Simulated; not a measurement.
# MoO3Bi, r2SCAN +U with spin-orbit coupling: a self-consistent calculation at fixed positions

Program: an electronic-structure code (development build), plane waves with its own PAW datasets. The cell is a known structure type with other elements put in, at an estimated volume, with no exact symmetry. It was generated, and needn't be a real material.

## Input

Lengths are in Å, energies in eV and positions fractional. Keys for the starting density, mixing and convergence are left out.

```yaml
crystal:
  lattice:
    - [4.23888874, 0.0, 0.0]
    - [0.0, 4.23888874, 0.0]
    - [0.0, 0.0, 4.23888874]
  atoms:
    - { symbol: Mo, position: [0.991735839, 0.984857824, 0.00235905] }
    - { symbol: O, position: [0.491723793, 0.006604803, 0.000967889] }
    - { symbol: O, position: [0.992168378, 0.49631526, 0.018387988] }
    - { symbol: O, position: [0.99768774, 0.001141298, 0.491402617] }
    - { symbol: Bi, position: [0.505378327, 0.496660592, 0.505694434] }
kpoints:
  mp_grid: { grid: [4, 4, 4], shift: [0.5, 0.5, 0.5] }
magnetization:
  noncollinear: true
  spin_orbit: true
scf:
  occupations: { method: fermi_dirac }
hamiltonian:
  pseudopotentials: { kind: paw_fr }
  xc: r2scan
  hubbard:
    projectors: all-electron-ortho-atomic
    sites: [{ species: Mo, l: d, u_eff: 3.08 }]
basis:
  ecutwfc: 500
```

## Result

- Free energy: -19039.2724 eV per cell, -3807.8545 eV per atom (its zero depends on the PAW datasets)
- Energy extrapolated to zero smearing: -19039.2319 eV per cell
- Valence electrons: 47
- k-points at the start of the run: 32
- Spin: spinor wavefunctions, with every site's spin moment under 0.01 μB

Electrons near each atom are the smooth valence density's integral over a sphere (radii in Å: Mo 1.40, O 0.95, Bi 1.40). The spheres may overlap, only waves up to 11 Å⁻¹ are summed, and the values aren't ionic charges.

| Atom | Electrons |
|---|---|
| Mo 1 | 12.46 |
| O 2 | 5.60 |
| O 3 | 5.60 |
| O 4 | 5.60 |
| Bi 5 | 12.56 |

Eigenvalues of the Hubbard occupation matrices (spin and orbital together):

- Mo 1 4d: 0.31 0.31 0.31 0.31 0.46 0.46 0.46 0.46 0.57 0.57

Long-wave Fourier components of the smooth valence density, as its integral over the cell times exp(-iG·r), in electrons:

| h k l | d, Å | Re | Im |
|---|---|---|---|
| 0 0 1 | 4.239 | 4.63 | -0.70 |
| 0 1 0 | 4.239 | 4.61 | 0.35 |
| 1 0 0 | 4.239 | 4.64 | 0.92 |
| 0 1 1 | 2.997 | 10.8 | 0.47 |
| 0 1 -1 | 2.997 | 10.9 | 0.78 |
| 1 0 1 | 2.997 | 10.8 | -1.08 |
| 1 0 -1 | 2.997 | 10.8 | 1.18 |
| 1 1 0 | 2.997 | 10.8 | 0.67 |
| 1 -1 0 | 2.997 | 10.9 | -1.20 |
| 1 1 1 | 2.447 | -11.6 | 1.00 |
| 1 1 -1 | 2.447 | -11.6 | 0.24 |
| 1 -1 1 | 2.447 | -11.6 | -0.09 |
| 1 -1 -1 | 2.447 | -11.6 | -0.84 |
| 0 0 2 | 2.119 | 19.3 | -0.92 |

A later search on this cell and these settings reached a lower state, so the state above isn't the ground state.
